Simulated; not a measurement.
# RuAg2, r2SCAN with spin-orbit coupling: a self-consistent calculation at fixed positions

Program: an electronic-structure code (development build), plane waves with its own PAW datasets. The cell is a known structure type with other elements put in, at an estimated volume. It was generated, and needn't be a real material.

## Input

Lengths are in Å, energies in eV and positions fractional. Keys for the starting density, mixing and convergence are left out.

```yaml
crystal:
  lattice:
    - [3.275661, 0.0, 0.0]
    - [-1.63783, 2.836809, 0.0]
    - [0.0, -1.891203, 5.454732]
  atoms:
    - { symbol: Ru, position: [0.0, 0.0, 0.0] }
    - { symbol: Ag, position: [0.2551, 0.5102, 0.7653] }
    - { symbol: Ag, position: [0.7449, 0.4898, 0.2347] }
kpoints:
  mp_grid: { grid: [6, 7, 4], shift: [0.0, 0.5, 0.0] }
magnetization:
  noncollinear: true
  spin_orbit: true
scf:
  occupations: { method: fermi_dirac, width: 0.034 }
hamiltonian:
  pseudopotentials: { kind: paw_fr }
  xc: r2scan
basis:
  ecutwfc: 500
```

## Result

- Free energy: -21069.2941 eV per cell, -7023.0980 eV per atom (its zero depends on the PAW datasets)
- Energy extrapolated to zero smearing: -21069.2931 eV per cell
- Valence electrons: 54
- k-points at the start of the run: 86
- Spin: spinor wavefunctions, with every site's spin moment under 0.01 μB

Electrons near each atom are the smooth valence density's integral over a sphere (radii in Å: Ru 1.40, Ag 1.40). The spheres may overlap, only waves up to 11 Å⁻¹ are summed, and the values aren't ionic charges.

| Atom | Electrons |
|---|---|
| Ru 1 | 16.23 |
| Ag 2 | 18.70 |
| Ag 3 | 18.70 |

Long-wave Fourier components of the smooth valence density, as its integral over the cell times exp(-iG·r), in electrons:

| h k l | d, Å | Re | Im |
|---|---|---|---|
| 0 0 1 | 5.455 | 16.9 | 0.00 |
| 1 -1 0 | 2.795 | 8.31 | 0.00 |
| 1 0 0 | 2.795 | 8.31 | 0.00 |
| 0 1 -1 | 2.795 | 8.31 | 0.00 |
| 0 0 2 | 2.727 | -14.1 | 0.00 |
| 1 0 -1 | 2.680 | -14.3 | 0.00 |
| 1 -1 1 | 2.680 | -14.3 | 0.00 |
| 0 1 0 | 2.680 | -14.3 | 0.00 |
| 1 -1 -1 | 2.331 | 27.2 | 0.00 |
| 1 0 1 | 2.331 | 27.2 | 0.00 |
| 0 1 -2 | 2.331 | 27.2 | 0.00 |
| 1 -1 2 | 2.144 | 3.50 | 0.00 |
| 0 1 1 | 2.144 | 3.50 | 0.00 |
| 1 0 -2 | 2.144 | 3.50 | 0.00 |

This state isn't known to be the ground state.
